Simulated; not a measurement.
# ReO6MgSr2, PBE: a self-consistent calculation at fixed positions

Program: an electronic-structure code (development build), plane waves with its own PAW datasets. The cell is strained, with displaced atoms. It was generated, and needn't be a real material.

## Input

Lengths are in Å, energies in eV and positions fractional. Keys for the starting density, mixing and convergence are left out.

```yaml
crystal:
  lattice:
    - [0.036237, 5.496527, 0.137824]
    - [5.791569, 0.036237, -0.313886]
    - [3.137119, 2.66837, -4.127978]
  atoms:
    - { symbol: Re, position: [0.96984, 0.969116, 0.05781] }
    - { symbol: O, position: [0.249076, 0.263694, 0.001758] }
    - { symbol: O, position: [0.235407, 0.74874, 0.996855] }
    - { symbol: O, position: [0.752941, 0.784307, 0.965834] }
    - { symbol: O, position: [0.772101, 0.267222, 0.989435] }
    - { symbol: Mg, position: [0.475788, 0.499562, 0.0008] }
    - { symbol: O, position: [0.26917, 0.25093, 0.498494] }
    - { symbol: O, position: [0.776644, 0.768339, 0.487585] }
    - { symbol: Sr, position: [0.746945, 0.252785, 0.492458] }
    - { symbol: Sr, position: [0.281057, 0.766402, 0.461449] }
kpoints:
  mp_grid: { grid: [4, 4, 5], shift: [0.5, 0.0, 0.5] }
magnetization:
  spin_polarized: false
scf:
  occupations: { method: fermi_dirac }
  lower_state_search: "off"
hamiltonian:
  pseudopotentials: { kind: paw }
  xc: pbe
basis:
  ecutwfc: 420
```

## Result

- Free energy: -23292.3490 eV per cell, -2329.2349 eV per atom (its zero depends on the PAW datasets)
- Energy extrapolated to zero smearing: -23292.2786 eV per cell
- Valence electrons: 81
- k-points at the start of the run: 40
- Spin: not polarised

Electrons near each atom are the smooth valence density's integral over a sphere (radii in Å: Re 1.40, O 0.95, Mg 1.40, Sr 1.40). The spheres may overlap, only waves up to 11 Å⁻¹ are summed, and the values aren't ionic charges.

| Atom | Electrons |
|---|---|
| Re 1 | 14.36 |
| O 2 | 5.70 |
| O 3 | 5.70 |
| O 4 | 5.65 |
| O 5 | 5.68 |
| Mg 6 | 10.14 |
| O 7 | 5.63 |
| O 8 | 5.83 |
| Sr 9 | 8.04 |
| Sr 10 | 8.04 |

Long-wave Fourier components of the smooth valence density, as its integral over the cell times exp(-iG·r), in electrons:

| h k l | d, Å | Re | Im |
|---|---|---|---|
| 0 1 1 | 4.948 | 2.48 | -1.63 |
| 1 0 0 | 4.644 | 2.82 | 0.66 |
| 0 1 0 | 4.458 | 3.60 | 1.67 |
| 1 0 1 | 4.431 | 2.68 | -2.97 |
| 0 0 1 | 4.018 | 15.7 | -4.46 |
| 1 1 1 | 4.010 | 15.8 | 0.06 |
| 1 -1 0 | 3.943 | 15.9 | 1.82 |
| 1 -1 -1 | 2.985 | 14.5 | 4.05 |
| 1 1 2 | 2.896 | 14.2 | 0.38 |
| 0 2 1 | 2.882 | 14.8 | 2.01 |
| 1 1 0 | 2.784 | 13.4 | 5.14 |
| 2 0 1 | 2.745 | 13.5 | -0.88 |
| 1 -1 1 | 2.670 | 12.5 | 1.08 |
| 0 1 2 | 2.538 | -3.43 | -3.81 |

This state isn't known to be the ground state.
